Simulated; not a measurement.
# Ni4Sb4S4, PBE: a self-consistent calculation at fixed positions

Program: an electronic-structure code (development build), plane waves with its own PAW datasets. The cell is a known structure type with other elements put in, at an estimated volume. It was generated, and needn't be a real material.

## Input

Lengths are in Å, energies in eV and positions fractional. Keys for the starting density, mixing and convergence are left out.

```yaml
crystal:
  lattice:
    - [5.868643, 0.0, 0.0]
    - [0.0, 5.868643, 0.0]
    - [0.0, 0.0, 5.868643]
  atoms:
    - { symbol: Ni, position: [0.0, 0.0, 0.0] }
    - { symbol: Ni, position: [0.5, 0.0, 0.5] }
    - { symbol: Ni, position: [0.5, 0.5, 0.0] }
    - { symbol: Ni, position: [0.0, 0.5, 0.5] }
    - { symbol: Sb, position: [0.6118, 0.6118, 0.6118] }
    - { symbol: Sb, position: [0.8882, 0.3882, 0.1118] }
    - { symbol: Sb, position: [0.1118, 0.8882, 0.3882] }
    - { symbol: Sb, position: [0.3882, 0.1118, 0.8882] }
    - { symbol: S, position: [0.3882, 0.3882, 0.3882] }
    - { symbol: S, position: [0.1118, 0.6118, 0.8882] }
    - { symbol: S, position: [0.8882, 0.1118, 0.6118] }
    - { symbol: S, position: [0.6118, 0.8882, 0.1118] }
kpoints:
  mp_grid: { grid: [3, 3, 3], shift: [0.5, 0.5, 0.5] }
magnetization:
  spin_polarized: false
scf:
  occupations: { method: fermi_dirac }
  lower_state_search: "off"
hamiltonian:
  pseudopotentials: { kind: paw }
  xc: pbe
basis:
  ecutwfc: 420
```

## Result

- Free energy: -52906.9612 eV per cell, -4408.9134 eV per atom (its zero depends on the PAW datasets)
- Energy extrapolated to zero smearing: -52906.8516 eV per cell
- Valence electrons: 156
- k-points at the start of the run: 4
- Spin: not polarised

Electrons near each atom are the smooth valence density's integral over a sphere (radii in Å: Ni 1.38, Sb 1.40, S 1.32). The spheres may overlap, only waves up to 11 Å⁻¹ are summed, and the values aren't ionic charges.

| Atom | Electrons |
|---|---|
| Ni 1 | 17.93 |
| Ni 2 | 17.93 |
| Ni 3 | 17.93 |
| Ni 4 | 17.93 |
| Sb 5 | 13.36 |
| Sb 6 | 13.36 |
| Sb 7 | 13.36 |
| Sb 8 | 13.36 |
| S 9 | 5.51 |
| S 10 | 5.51 |
| S 11 | 5.51 |
| S 12 | 5.51 |

Long-wave Fourier components of the smooth valence density, as its integral over the cell times exp(-iG·r), in electrons:

| h k l | d, Å | Re | Im |
|---|---|---|---|
| 0 1 1 | 4.150 | 0.00 | -14.1 |
| 0 1 -1 | 4.150 | 0.00 | -14.1 |
| 1 0 1 | 4.150 | 0.00 | -14.1 |
| 1 0 -1 | 4.150 | 0.00 | 14.1 |
| 1 1 0 | 4.150 | 0.00 | -14.1 |
| 1 -1 0 | 4.150 | 0.00 | -14.1 |
| 1 1 1 | 3.388 | 34.7 | -7.15 |
| 1 1 -1 | 3.388 | 34.7 | 7.15 |
| 1 -1 1 | 3.388 | 34.7 | 7.15 |
| 1 -1 -1 | 3.388 | 34.7 | -7.15 |
| 0 0 2 | 2.934 | 61.3 | 0.00 |
| 0 2 0 | 2.934 | 61.3 | 0.00 |
| 2 0 0 | 2.934 | 61.3 | 0.00 |
| 0 1 2 | 2.624 | 0.00 | 17.3 |

This state isn't known to be the ground state.
